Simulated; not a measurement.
# Cu2PrRu2, a composed functional: a self-consistent calculation at fixed positions

Program: an electronic-structure code (development build), plane waves with its own PAW datasets. The cell is a known structure type with other elements put in, at an estimated volume. It was generated, and needn't be a real material.

## Input

Lengths are in Å, energies in eV and positions fractional. Keys for the starting density, mixing and convergence are left out.

```yaml
crystal:
  lattice:
    - [1.914546, 3.31609, 0.0]
    - [-1.914546, 3.31609, 0.0]
    - [0.0, 0.0, 6.339381]
  atoms:
    - { symbol: Cu, position: [0.3333, 0.3334, 0.37649] }
    - { symbol: Cu, position: [0.6667, 0.6666, 0.62351] }
    - { symbol: Pr, position: [0.0, 0.0, 0.0] }
    - { symbol: Ru, position: [0.3333, 0.3334, 0.7463] }
    - { symbol: Ru, position: [0.6667, 0.6666, 0.2537] }
kpoints:
  mp_grid: { grid: [3, 3, 2], shift: [0, 0, 0] }
magnetization:
  spin_polarized: false
scf:
  occupations: { method: fermi_dirac }
hamiltonian:
  pseudopotentials: { kind: paw }
  xc:
    exchange: pbe
    correlation: pbe
    exx: { coeff: 0.497, omega: 0.252 }
basis:
  ecutwfc: 420
```

## Result

The hybrid ran on the mesh above. Its free energy and density were then corrected to a 5×5×3 mesh, by adding the change that a PBE run showed between the two meshes.

- Free energy: -31945.4477 eV per cell, -6389.0895 eV per atom (its zero depends on the PAW datasets)
- Valence electrons: 83
- k-points at the start of the run: 8
- Spin: not polarised

Electrons near each atom are the smooth valence density's integral over a sphere (radii in Å: Cu 1.40, Pr 1.40, Ru 1.40). The spheres may overlap, only waves up to 11 Å⁻¹ are summed, and the values aren't ionic charges.

| Atom | Electrons |
|---|---|
| Cu 1 | 19.15 |
| Cu 2 | 19.15 |
| Pr 3 | 10.73 |
| Ru 4 | 15.55 |
| Ru 5 | 15.55 |

Long-wave Fourier components of the smooth valence density, as its integral over the cell times exp(-iG·r), in electrons:

| h k l | d, Å | Re | Im |
|---|---|---|---|
| 0 0 1 | 6.339 | -15.6 | 0.00 |
| 0 1 0 | 3.316 | -19.5 | 0.00 |
| 1 0 0 | 3.316 | -19.5 | 0.00 |
| 1 1 0 | 3.316 | -19.5 | 0.00 |
| 0 0 2 | 3.170 | -13.9 | 0.00 |
| 0 1 1 | 2.938 | 14.9 | 0.00 |
| 0 1 -1 | 2.938 | 16.9 | 0.00 |
| 1 0 1 | 2.938 | 14.8 | 0.00 |
| 1 0 -1 | 2.938 | 16.9 | 0.00 |
| 1 1 1 | 2.938 | 16.9 | 0.00 |
| 1 1 -1 | 2.938 | 14.8 | 0.00 |
| 0 1 2 | 2.291 | 31.7 | 0.00 |
| 0 1 -2 | 2.291 | -11.0 | 0.00 |
| 1 0 2 | 2.291 | 31.7 | 0.00 |

This state isn't known to be the ground state.
